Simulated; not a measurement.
# Br8Pa2, PBE: a self-consistent calculation at fixed positions

Program: an electronic-structure code (development build), plane waves with its own PAW datasets. The cell is strained, with displaced atoms. It was generated, and needn't be a real material.

## Input

Lengths are in Å, energies in eV and positions fractional. Keys for the starting density, mixing and convergence are left out.

```yaml
crystal:
  lattice:
    - [-4.436838, 4.437379, 4.000729]
    - [4.437999, -4.437652, 4.002319]
    - [4.436768, 4.437583, -4.001031]
  atoms:
    - { symbol: Br, position: [0.340211, 0.796857, 0.560313] }
    - { symbol: Br, position: [0.765192, 0.7363, 0.401333] }
    - { symbol: Br, position: [0.757107, 0.801795, 0.966427] }
    - { symbol: Br, position: [0.810842, 0.388709, 0.098942] }
    - { symbol: Br, position: [0.640928, 0.200753, 0.429057] }
    - { symbol: Br, position: [0.134849, 0.601405, 0.925409] }
    - { symbol: Br, position: [0.270253, 0.189506, 0.061745] }
    - { symbol: Br, position: [0.22796, 0.279034, 0.563533] }
    - { symbol: Pa, position: [0.097601, 0.890197, 0.281931] }
    - { symbol: Pa, position: [0.891586, 0.173082, 0.773965] }
kpoints:
  mp_grid: { grid: [3, 3, 3], shift: [0.0, 0.0, 0.0] }
magnetization:
  spin_polarized: false
scf:
  occupations: { method: fermi_dirac }
  lower_state_search: "off"
hamiltonian:
  pseudopotentials: { kind: paw }
  xc: pbe
basis:
  ecutwfc: 420
```

## Result

- Free energy: -49573.9679 eV per cell, -4957.3968 eV per atom (its zero depends on the PAW datasets)
- Energy extrapolated to zero smearing: -49573.6669 eV per cell
- Valence electrons: 82
- k-points at the start of the run: 14
- Spin: not polarised

Electrons near each atom are the smooth valence density's integral over a sphere (radii in Å: Br 1.40, Pa 1.40). The spheres may overlap, only waves up to 11 Å⁻¹ are summed, and the values aren't ionic charges.

| Atom | Electrons |
|---|---|
| Br 1 | 6.10 |
| Br 2 | 6.13 |
| Br 3 | 6.19 |
| Br 4 | 6.14 |
| Br 5 | 6.10 |
| Br 6 | 6.23 |
| Br 7 | 6.09 |
| Br 8 | 6.18 |
| Pa 9 | 9.78 |
| Pa 10 | 9.67 |

Long-wave Fourier components of the smooth valence density, as its integral over the cell times exp(-iG·r), in electrons:

| h k l | d, Å | Re | Im |
|---|---|---|---|
| 1 -1 0 | 6.276 | 0.72 | -2.40 |
| 0 0 1 | 6.275 | -0.27 | -3.17 |
| 0 1 0 | 5.944 | 8.71 | -2.47 |
| 0 1 -1 | 5.944 | -15.1 | 1.29 |
| 1 0 0 | 5.943 | 15.3 | 1.20 |
| 1 0 -1 | 5.942 | 9.63 | 2.99 |
| 1 -1 1 | 4.438 | -19.2 | -4.02 |
| 1 -1 -1 | 4.437 | 20.2 | 5.21 |
| 1 1 -1 | 4.002 | -5.82 | -0.14 |
| 1 -2 0 | 3.556 | 1.19 | -4.24 |
| 1 -2 1 | 3.556 | -0.31 | -3.82 |
| 0 1 1 | 3.556 | 1.15 | -3.12 |
| 1 0 1 | 3.556 | 5.97 | 3.06 |
| 0 1 -2 | 3.556 | 2.07 | -0.98 |

This state isn't known to be the ground state.
